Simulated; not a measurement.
# Pb2S, a composed functional: a self-consistent calculation at fixed positions

Program: an electronic-structure code (development build), plane waves with its own PAW datasets. The cell is a crystal's, with a point defect. It was generated, and needn't be a real material.

## Input

Lengths are in Å, energies in eV and positions fractional. Keys for the starting density, mixing and convergence are left out.

```yaml
crystal:
  lattice:
    - [-6.183325, 2.980502, 3.175415]
    - [3.005044, -0.02207, 3.024247]
    - [3.074604, 3.038015, -0.09163]
  atoms:
    - { symbol: Pb, position: [0.020048, 0.036104, 0.002026] }
    - { symbol: Pb, position: [0.487, 0.559651, 0.46456] }
    - { symbol: S, position: [0.758156, 0.219721, 0.264746] }
kpoints:
  mp_grid: { grid: [3, 5, 5], shift: [0.0, 0.0, 0.0] }
magnetization:
  spin_polarized: false
scf:
  occupations: { method: tetrahedron }
  lower_state_search: "off"
hamiltonian:
  pseudopotentials: { kind: paw }
  xc:
    exchange: { pbe: { weight: 1.0, kappa: 1.278, mu: 0.2424 } }
    correlation: lda
basis:
  ecutwfc: 420
```

## Result

- Free energy: -25038.3427 eV per cell, -8346.1142 eV per atom (its zero depends on the PAW datasets)
- Valence electrons: 34
- k-points at the start of the run: 38
- Spin: not polarised

Electrons near each atom are the smooth valence density's integral over a sphere (radii in Å: Pb 1.40, S 1.32). The spheres may overlap, only waves up to 11 Å⁻¹ are summed, and the values aren't ionic charges.

| Atom | Electrons |
|---|---|
| Pb 1 | 11.84 |
| Pb 2 | 11.84 |
| S 3 | 5.18 |

Long-wave Fourier components of the smooth valence density, as its integral over the cell times exp(-iG·r), in electrons:

| h k l | d, Å | Re | Im |
|---|---|---|---|
| 1 0 0 | 7.095 | 0.21 | 2.73 |
| 0 0 1 | 3.701 | -0.09 | -5.69 |
| 0 1 0 | 3.689 | 1.03 | -2.26 |
| 1 -1 -1 | 3.653 | -0.32 | -4.55 |
| 1 0 -1 | 3.610 | 14.0 | -2.38 |
| 2 0 0 | 3.547 | 13.5 | -0.39 |
| 1 -1 0 | 3.503 | 13.0 | 5.45 |
| 0 1 1 | 3.470 | 13.4 | -3.63 |
| 1 1 0 | 3.083 | 17.3 | -4.42 |
| 2 -1 -1 | 3.064 | 17.6 | 1.68 |
| 1 0 1 | 3.029 | 17.3 | 0.79 |
| 2 0 -1 | 2.884 | -0.21 | -3.78 |
| 2 -1 0 | 2.782 | 0.29 | -5.89 |
| 1 1 1 | 2.764 | -0.32 | -4.22 |

This state isn't known to be the ground state.
